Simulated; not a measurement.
# Cd2Te2, a composed functional: a self-consistent calculation at fixed positions

Program: an electronic-structure code (development build), plane waves with its own PAW datasets. The cell is a known structure type with other elements put in, at an estimated volume. It was generated, and needn't be a real material.

## Input

Lengths are in Å, energies in eV and positions fractional. Keys for the starting density, mixing and convergence are left out.

```yaml
crystal:
  lattice:
    - [2.288131, 3.963159, 0.0]
    - [-2.288131, 3.963159, 0.0]
    - [0.0, 0.0, 7.46851]
  atoms:
    - { symbol: Cd, position: [0.66667, 0.66666, 0.0] }
    - { symbol: Cd, position: [0.33334, 0.33333, 0.5] }
    - { symbol: Te, position: [0.66667, 0.66666, 0.375] }
    - { symbol: Te, position: [0.33334, 0.33333, 0.875] }
kpoints:
  mp_grid: { grid: [5, 5, 3], shift: [0.0, 0.0, 0.5] }
magnetization:
  spin_polarized: false
scf:
  occupations: { method: cold, width: 0.0129 }
  lower_state_search: "off"
hamiltonian:
  pseudopotentials: { kind: paw }
  xc: { exchange: b88, correlation: pbe }
basis:
  ecutwfc: 420
```

## Result

- Free energy: -30550.8318 eV per cell, -7637.7080 eV per atom (its zero depends on the PAW datasets)
- Energy extrapolated to zero smearing: -30550.8318 eV per cell
- Valence electrons: 72
- k-points at the start of the run: 10
- Spin: not polarised

Electrons near each atom are the smooth valence density's integral over a sphere (radii in Å: Cd 1.40, Te 1.40). The spheres may overlap, only waves up to 11 Å⁻¹ are summed, and the values aren't ionic charges.

| Atom | Electrons |
|---|---|
| Cd 1 | 18.75 |
| Cd 2 | 18.75 |
| Te 3 | 14.20 |
| Te 4 | 14.20 |

Long-wave Fourier components of the smooth valence density, as its integral over the cell times exp(-iG·r), in electrons:

| h k l | d, Å | Re | Im |
|---|---|---|---|
| 1 1 0 | 3.963 | -27.2 | 0.00 |
| 0 1 0 | 3.963 | -27.2 | 0.00 |
| 1 0 0 | 3.963 | -27.2 | 0.00 |
| 0 0 2 | 3.734 | 30.4 | 22.2 |
| 1 1 1 | 3.501 | -13.0 | -12.5 |
| 1 1 -1 | 3.501 | 13.0 | -12.5 |
| 0 1 1 | 3.501 | 13.0 | 12.5 |
| 0 1 -1 | 3.501 | -13.0 | 12.5 |
| 1 0 1 | 3.501 | 13.0 | 12.5 |
| 1 0 -1 | 3.501 | -13.0 | 12.5 |
| 1 1 2 | 2.718 | -12.5 | -8.56 |
| 1 1 -2 | 2.718 | -12.5 | 8.56 |
| 0 1 2 | 2.718 | -12.5 | -8.56 |
| 0 1 -2 | 2.718 | -12.5 | 8.56 |

This state isn't known to be the ground state.
